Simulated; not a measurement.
# H3MgK, Hartree-Fock: a self-consistent calculation at fixed positions

Program: an electronic-structure code (development build), plane waves with its own PAW datasets. The cell is strained, with displaced atoms. It was generated, and needn't be a real material.

## Input

Lengths are in Å, energies in eV and positions fractional. Keys for the starting density, mixing and convergence are left out.

```yaml
crystal:
  lattice:
    - [4.161662, -0.033953, 0.009425]
    - [-0.033953, 4.115644, -0.058121]
    - [0.009425, -0.058121, 3.871128]
  atoms:
    - { symbol: H, position: [0.985503, 0.533312, 0.483057] }
    - { symbol: H, position: [0.488127, 0.963594, 0.491403] }
    - { symbol: H, position: [0.509951, 0.480828, 0.012843] }
    - { symbol: Mg, position: [0.501512, 0.500543, 0.49236] }
    - { symbol: K, position: [0.988436, 0.005956, 0.969664] }
kpoints:
  mp_grid: { grid: [3, 3, 3], shift: [0, 0, 0] }
magnetization:
  spin_polarized: false
scf:
  occupations: { method: fermi_dirac }
hamiltonian:
  pseudopotentials: { kind: paw }
  xc: hf
basis:
  ecutwfc: 420
```

## Result

The hybrid ran on the mesh above. Its free energy and density were then corrected to a 4×5×5 mesh, by adding the change that a PBE run showed between the two meshes.

- Free energy: -3483.3414 eV per cell, -696.6683 eV per atom (its zero depends on the PAW datasets)
- Valence electrons: 22
- k-points at the start of the run: 14
- Spin: not polarised

Electrons near each atom are the smooth valence density's integral over a sphere (radii in Å: H 0.66, Mg 1.40, K 1.40). The spheres may overlap, only waves up to 11 Å⁻¹ are summed, and the values aren't ionic charges.

| Atom | Electrons |
|---|---|
| H 1 | 0.68 |
| H 2 | 0.69 |
| H 3 | 0.71 |
| Mg 4 | 8.92 |
| K 5 | 7.84 |

Long-wave Fourier components of the smooth valence density, as its integral over the cell times exp(-iG·r), in electrons:

| h k l | d, Å | Re | Im |
|---|---|---|---|
| 1 0 0 | 4.161 | -2.60 | 0.63 |
| 0 1 0 | 4.114 | -2.59 | 0.12 |
| 0 0 1 | 3.870 | -2.72 | 0.55 |
| 1 -1 0 | 2.950 | 11.1 | 0.24 |
| 1 1 0 | 2.902 | 11.0 | -0.05 |
| 0 1 -1 | 2.861 | 10.8 | -2.04 |
| 1 0 1 | 2.840 | 10.7 | 1.57 |
| 1 0 -1 | 2.828 | 10.8 | -0.96 |
| 0 1 1 | 2.779 | 10.7 | 0.67 |
| 1 -1 1 | 2.373 | -0.66 | 0.88 |
| 1 1 -1 | 2.341 | -0.57 | -0.05 |
| 1 -1 -1 | 2.319 | -0.57 | -0.04 |
| 1 1 1 | 2.303 | -0.71 | 0.84 |
| 2 0 0 | 2.081 | 10.8 | 0.47 |

This state isn't known to be the ground state.
